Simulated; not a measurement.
# I3Au3Sb2, PBE with spin-orbit coupling: a self-consistent calculation at fixed positions

Program: an electronic-structure code (development build), plane waves with its own PAW datasets. The cell is a known structure type with other elements put in, at an estimated volume. It was generated, and needn't be a real material.

## Input

Lengths are in Å, energies in eV and positions fractional. Keys for the starting density, mixing and convergence are left out.

```yaml
crystal:
  lattice:
    - [3.224629, 5.585219, 0.0]
    - [-3.224629, 5.585219, 0.0]
    - [-3.224629, 1.861736, 7.237022]
  atoms:
    - { symbol: I, position: [0.5, 0.0, 0.5] }
    - { symbol: I, position: [0.0813, 0.8374, 0.2439] }
    - { symbol: I, position: [0.9187, 0.1626, 0.7561] }
    - { symbol: Au, position: [0.5, 0.5, 0.0] }
    - { symbol: Au, position: [0.0, 0.5, 0.0] }
    - { symbol: Au, position: [0.5, 0.0, 0.0] }
    - { symbol: Sb, position: [0.2471, 0.5058, 0.7413] }
    - { symbol: Sb, position: [0.7529, 0.4942, 0.2587] }
kpoints:
  mp_grid: { grid: [4, 4, 3], shift: [0.0, 0.0, 0.5] }
magnetization:
  noncollinear: true
  spin_orbit: true
scf:
  occupations: { method: fermi_dirac }
hamiltonian:
  pseudopotentials: { kind: paw_fr }
  xc: pbe
basis:
  ecutwfc: 420
```

## Result

- Free energy: -75079.4564 eV per cell, -9384.9320 eV per atom (its zero depends on the PAW datasets)
- Energy extrapolated to zero smearing: -75079.3309 eV per cell
- Valence electrons: 138
- k-points at the start of the run: 17
- Spin: spinor wavefunctions, with every site's spin moment under 0.01 μB

Electrons near each atom are the smooth valence density's integral over a sphere (radii in Å: I 1.40, Au 1.40, Sb 1.40). The spheres may overlap, only waves up to 11 Å⁻¹ are summed, and the values aren't ionic charges.

| Atom | Electrons |
|---|---|
| I 1 | 14.95 |
| I 2 | 14.94 |
| I 3 | 14.94 |
| Au 4 | 17.76 |
| Au 5 | 17.76 |
| Au 6 | 17.76 |
| Sb 7 | 13.01 |
| Sb 8 | 13.01 |

Long-wave Fourier components of the smooth valence density, as its integral over the cell times exp(-iG·r), in electrons:

| h k l | d, Å | Re | Im |
|---|---|---|---|
| 0 0 1 | 7.237 | 36.4 | 0.00 |
| 0 1 1 | 5.409 | -5.27 | 0.00 |
| 1 1 0 | 5.409 | -5.27 | 0.00 |
| 1 0 0 | 5.409 | -5.27 | 0.00 |
| 1 1 1 | 4.966 | -11.3 | 0.00 |
| 1 0 -1 | 4.966 | -11.3 | 0.00 |
| 0 1 0 | 4.966 | -11.3 | 0.00 |
| 0 1 2 | 3.893 | 8.03 | 0.00 |
| 1 1 -1 | 3.893 | 8.03 | 0.00 |
| 1 0 1 | 3.893 | 8.03 | 0.00 |
| 0 0 2 | 3.619 | 8.84 | 0.00 |
| 1 0 -2 | 3.428 | -41.1 | 0.00 |
| 1 1 2 | 3.428 | -41.1 | 0.00 |
| 0 1 -1 | 3.428 | -41.1 | 0.00 |

This state isn't known to be the ground state.
